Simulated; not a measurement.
# Ir2S8, a composed functional: a self-consistent calculation at fixed positions

Program: an electronic-structure code (development build), plane waves with its own PAW datasets. The cell is a known structure type with other elements put in, then strained and with its atoms displaced. It was generated, and needn't be a real material.

## Input

Lengths are in Å, energies in eV and positions fractional. Keys for the starting density, mixing and convergence are left out.

```yaml
crystal:
  lattice:
    - [-0.070015, 5.482816, 3.640833]
    - [-0.016201, -5.326345, 3.386514]
    - [5.425174, -0.106029, -3.586048]
  atoms:
    - { symbol: Ir, position: [0.975146, 0.989866, 0.980141] }
    - { symbol: Ir, position: [0.763123, 0.236153, 0.517295] }
    - { symbol: S, position: [0.270572, 0.998942, 0.311293] }
    - { symbol: S, position: [0.680385, 0.96876, 0.687666] }
    - { symbol: S, position: [0.691994, 0.939104, 0.193264] }
    - { symbol: S, position: [0.722279, 0.531728, 0.803145] }
    - { symbol: S, position: [0.779065, 0.507929, 0.368803] }
    - { symbol: S, position: [0.164996, 0.452761, 0.673059] }
    - { symbol: S, position: [0.226642, 0.417796, 0.168993] }
    - { symbol: S, position: [0.20819, 0.006583, 0.805075] }
kpoints:
  mp_grid: { grid: [4, 4, 4], shift: [0.0, 0.5, 0.5] }
magnetization:
  spin_polarized: false
scf:
  occupations: { method: fermi_dirac }
  lower_state_search: "off"
hamiltonian:
  pseudopotentials: { kind: paw }
  xc: { exchange: r2scan, correlation: pbesol }
basis:
  ecutwfc: 500
```

## Result

- Free energy: -31186.9273 eV per cell, -3118.6927 eV per atom (its zero depends on the PAW datasets)
- Energy extrapolated to zero smearing: -31186.7743 eV per cell
- Valence electrons: 82
- k-points at the start of the run: 32
- Spin: not polarised

Electrons near each atom are the smooth valence density's integral over a sphere (radii in Å: Ir 1.40, S 1.32). The spheres may overlap, only waves up to 11 Å⁻¹ are summed, and the values aren't ionic charges.

| Atom | Electrons |
|---|---|
| Ir 1 | 16.58 |
| Ir 2 | 16.70 |
| S 3 | 5.23 |
| S 4 | 5.61 |
| S 5 | 5.42 |
| S 6 | 5.33 |
| S 7 | 5.22 |
| S 8 | 5.31 |
| S 9 | 5.23 |
| S 10 | 5.20 |

Long-wave Fourier components of the smooth valence density, as its integral over the cell times exp(-iG·r), in electrons:

| h k l | d, Å | Re | Im |
|---|---|---|---|
| 1 -1 0 | 5.400 | 1.53 | 3.69 |
| 0 0 1 | 5.381 | -1.82 | 4.27 |
| 1 0 -1 | 5.310 | 14.9 | -16.8 |
| 1 0 0 | 5.190 | 14.9 | 16.0 |
| 0 1 -1 | 5.117 | 12.8 | 13.6 |
| 0 1 0 | 5.050 | 15.3 | -12.8 |
| 1 -1 -1 | 3.829 | 25.9 | -0.08 |
| 1 -1 1 | 3.794 | 25.9 | 1.02 |
| 1 1 -1 | 3.510 | 0.14 | -0.33 |
| 2 -1 -1 | 3.142 | 12.8 | 10.3 |
| 1 0 -2 | 3.118 | 10.9 | 9.30 |
| 2 -1 0 | 3.107 | 7.11 | -8.84 |
| 0 1 -2 | 3.068 | 11.2 | -11.7 |
| 1 0 1 | 3.045 | 6.38 | -7.17 |

This state isn't known to be the ground state.
